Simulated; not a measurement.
# Mn4Au2, PBE: a self-consistent calculation at fixed positions

Program: an electronic-structure code (development build), plane waves with its own PAW datasets. The cell matches entry 2310077 of the Crystallography Open Database, at 0.979 times its volume per atom.

## Input

Lengths are in Å, energies in eV and positions fractional. Keys for the starting density, mixing and convergence are left out.

```yaml
crystal:
  lattice:
    - [-3.30442957, 3.30442957, 8.47852287]
    - [1.65221479, -1.65221479, 4.23926144]
    - [1.65221479, 1.65221479, -4.23926144]
  atoms:
    - { symbol: Mn, position: [0.1665, 0.333, 0.0], spin: 4.5, spin_axis: [-0.22318, 0.77182, 0.59538] }
    - { symbol: Mn, position: [0.6665, 0.333, 0.0], spin: 4.5, spin_axis: [-0.43132, 0.85696, 0.28211] }
    - { symbol: Mn, position: [0.3335, 0.667, 0.0], spin: 4.5, spin_axis: [-0.10771, 0.85026, 0.51523] }
    - { symbol: Mn, position: [0.8335, 0.667, 0.0], spin: 4.5, spin_axis: [0.58798, 0.49846, 0.63704] }
    - { symbol: Au, position: [0.0, 0.0, 0.0] }
    - { symbol: Au, position: [0.5, 0.0, 0.0] }
kpoints:
  mp_grid: { grid: [3, 6, 8], shift: [0.0, 0.5, 0.0] }
magnetization:
  noncollinear: true
  spin_orbit: false
scf:
  occupations: { method: fermi_dirac }
hamiltonian:
  pseudopotentials: { kind: paw }
  xc: pbe
basis:
  ecutwfc: 420
```

## Result

- Free energy: -41894.3374 eV per cell, -6982.3896 eV per atom (its zero depends on the PAW datasets)
- Energy extrapolated to zero smearing: -41894.2995 eV per cell
- Valence electrons: 98
- k-points at the start of the run: 144
- Spin: spinor wavefunctions
- Total spin moment of the cell: about (0.0, 0.0, 0.0) μB

Electrons near each atom are the smooth valence density's integral over a sphere (radii in Å: Mn 1.40, Au 1.40). The spheres may overlap, only waves up to 11 Å⁻¹ are summed, and the values aren't ionic charges. The spin moments are the program's own, under a smooth weight round each atom that overlaps its neighbours', so an atom can show some of a neighbour's spin and they needn't add up to the total.

| Atom | Electrons | Spin moment (x, y, z), μB |
|---|---|---|
| Mn 1 | 14.30 | -3.20, 0.39, -0.81 |
| Mn 2 | 14.30 | -3.20, 0.39, -0.82 |
| Mn 3 | 14.30 | 3.20, -0.39, 0.82 |
| Mn 4 | 14.30 | 3.20, -0.39, 0.82 |
| Au 5 | 18.02 | 0.00, 0.00, 0.00 |
| Au 6 | 18.02 | 0.00, 0.00, 0.00 |

Long-wave Fourier components of the smooth valence density, as its integral over the cell times exp(-iG·r), in electrons:

| h k l | d, Å | Re | Im |
|---|---|---|---|
| 2 1 -1 | 4.239 | 4.77 | 0.00 |
| 2 0 -1 | 3.079 | 2.98 | 0.00 |
| 0 1 0 | 3.079 | 2.98 | 0.00 |
| 0 1 -1 | 3.079 | 2.99 | 0.00 |
| 2 0 0 | 3.079 | 2.99 | 0.00 |
| 2 -1 0 | 2.337 | 52.2 | 0.00 |
| 0 0 1 | 2.337 | 52.2 | 0.00 |
| 2 2 -2 | 2.148 | 47.7 | 0.00 |
| 4 1 -2 | 2.148 | 47.7 | 0.00 |
| 2 2 -1 | 2.148 | 47.7 | 0.00 |
| 4 1 -1 | 2.148 | 47.7 | 0.00 |
| 4 2 -2 | 2.120 | -0.17 | 0.00 |
| 0 2 -1 | 2.046 | -0.91 | 0.00 |
| 2 1 -2 | 2.046 | -0.91 | 0.00 |

This state isn't known to be the ground state.
